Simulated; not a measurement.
# Ru2As4, PBE with spin-orbit coupling: a self-consistent calculation at fixed positions

Program: an electronic-structure code (development build), plane waves with its own PAW datasets. The cell is strained, with displaced atoms. It was generated, and needn't be a real material.

## Input

Lengths are in Å, energies in eV and positions fractional. Keys for the starting density, mixing and convergence are left out.

```yaml
crystal:
  lattice:
    - [5.320713, -0.061184, 0.004176]
    - [-0.0697, 6.026101, -0.077283]
    - [0.002284, -0.037102, 2.900245]
  atoms:
    - { symbol: Ru, position: [0.003145, 0.012989, 0.997422], spin: 2, spin_axis: [0.00079, -0.01279, 0.99992] }
    - { symbol: Ru, position: [0.491305, 0.489051, 0.510033], spin: 2, spin_axis: [0.00079, -0.01279, 0.99992] }
    - { symbol: As, position: [0.174917, 0.361945, 0.995241] }
    - { symbol: As, position: [0.82815, 0.640828, 0.015954] }
    - { symbol: As, position: [0.686195, 0.128633, 0.489416] }
    - { symbol: As, position: [0.322381, 0.851796, 0.497415] }
kpoints:
  mp_grid: { grid: [4, 3, 6], shift: [0.0, 0.0, 0.5] }
magnetization:
  noncollinear: true
  spin_orbit: true
scf:
  occupations: { method: methfessel_paxton, width: 0.0298 }
hamiltonian:
  pseudopotentials: { kind: paw_fr }
  xc: pbe
basis:
  ecutwfc: 420
```

## Result

- Free energy: -31186.8943 eV per cell, -5197.8157 eV per atom (its zero depends on the PAW datasets)
- Energy extrapolated to zero smearing: -31186.8943 eV per cell
- Valence electrons: 92
- k-points at the start of the run: 72
- Spin: spinor wavefunctions, with every site's spin moment under 0.01 μB

Electrons near each atom are the smooth valence density's integral over a sphere (radii in Å: Ru 1.40, As 1.40). The spheres may overlap, only waves up to 11 Å⁻¹ are summed, and the values aren't ionic charges.

| Atom | Electrons |
|---|---|
| Ru 1 | 15.83 |
| Ru 2 | 15.73 |
| As 3 | 14.67 |
| As 4 | 14.36 |
| As 5 | 14.52 |
| As 6 | 14.38 |

Long-wave Fourier components of the smooth valence density, as its integral over the cell times exp(-iG·r), in electrons:

| h k l | d, Å | Re | Im |
|---|---|---|---|
| 0 1 0 | 6.023 | 0.08 | -0.92 |
| 1 0 0 | 5.320 | 1.25 | -0.83 |
| 1 -1 0 | 4.034 | 10.4 | 2.58 |
| 1 1 0 | 3.942 | 10.7 | 1.04 |
| 0 2 0 | 3.012 | 12.2 | -0.62 |
| 0 0 1 | 2.900 | 0.00 | -0.75 |
| 2 0 0 | 2.660 | -5.54 | 1.49 |
| 1 -2 0 | 2.647 | -32.5 | 4.05 |
| 0 1 -1 | 2.639 | -7.17 | -0.28 |
| 1 2 0 | 2.595 | 31.5 | -1.82 |
| 0 1 1 | 2.587 | -5.93 | -1.28 |
| 1 0 1 | 2.547 | 33.6 | -0.39 |
| 1 0 -1 | 2.545 | 30.6 | 0.40 |
| 2 -1 0 | 2.454 | 19.9 | -0.49 |

This state isn't known to be the ground state.
